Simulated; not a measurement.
# TiRh3, a composed functional: a self-consistent calculation at fixed positions

Program: an electronic-structure code (development build), plane waves with its own PAW datasets. The cell matches entry 1537861 of the Crystallography Open Database, at 1.015 times its volume per atom.

## Input

Lengths are in Å, energies in eV and positions fractional. Keys for the starting density, mixing and convergence are left out.

```yaml
crystal:
  lattice:
    - [3.8409908, 0.0, 0.0]
    - [0.0, 3.8409908, 0.0]
    - [0.0, 0.0, 3.8409908]
  atoms:
    - { symbol: Ti, position: [0.0, 0.0, 0.0], spin: 1.0 }
    - { symbol: Rh, position: [0.0, 0.5, 0.5], spin: -1.0 }
    - { symbol: Rh, position: [0.5, 0.0, 0.5], spin: 1.0 }
    - { symbol: Rh, position: [0.5, 0.5, 0.0], spin: -1.0 }
kpoints:
  mp_grid: { grid: [5, 5, 5], shift: [0, 0, 0] }
magnetization:
  spin_polarized: true
scf:
  occupations: { method: fermi_dirac }
hamiltonian:
  pseudopotentials: { kind: paw }
  xc:
    exchange: pbe
    correlation: pbe
    exx: { coeff: 0.363, omega: 0.194 }
basis:
  ecutwfc: 420
```

## Result

- Free energy: -21718.7093 eV per cell, -5429.6773 eV per atom (its zero depends on the PAW datasets)
- Energy extrapolated to zero smearing: -21718.6820 eV per cell
- Valence electrons: 63
- k-points at the start of the run: 18
- Spin: collinear, with every site's spin moment under 0.01 μB

Electrons near each atom are the smooth valence density's integral over a sphere (radii in Å: Ti 1.40, Rh 1.40). The spheres may overlap, only waves up to 11 Å⁻¹ are summed, and the values aren't ionic charges.

| Atom | Electrons |
|---|---|
| Ti 1 | 10.92 |
| Rh 2 | 16.49 |
| Rh 3 | 16.49 |
| Rh 4 | 16.49 |

Long-wave Fourier components of the smooth valence density, as its integral over the cell times exp(-iG·r), in electrons:

| h k l | d, Å | Re | Im |
|---|---|---|---|
| 0 0 1 | 3.841 | -4.20 | 0.00 |
| 0 1 0 | 3.841 | -4.20 | 0.00 |
| 1 0 0 | 3.841 | -4.20 | 0.00 |
| 0 1 1 | 2.716 | -3.23 | 0.00 |
| 0 1 -1 | 2.716 | -3.23 | 0.00 |
| 1 0 1 | 2.716 | -3.23 | 0.00 |
| 1 0 -1 | 2.716 | -3.23 | 0.00 |
| 1 1 0 | 2.716 | -3.23 | 0.00 |
| 1 -1 0 | 2.716 | -3.23 | 0.00 |
| 1 1 1 | 2.218 | 28.3 | 0.00 |
| 1 1 -1 | 2.218 | 28.3 | 0.00 |
| 1 -1 1 | 2.218 | 28.3 | 0.00 |
| 1 -1 -1 | 2.218 | 28.3 | 0.00 |
| 0 0 2 | 1.921 | 23.1 | 0.00 |

This state isn't known to be the ground state.
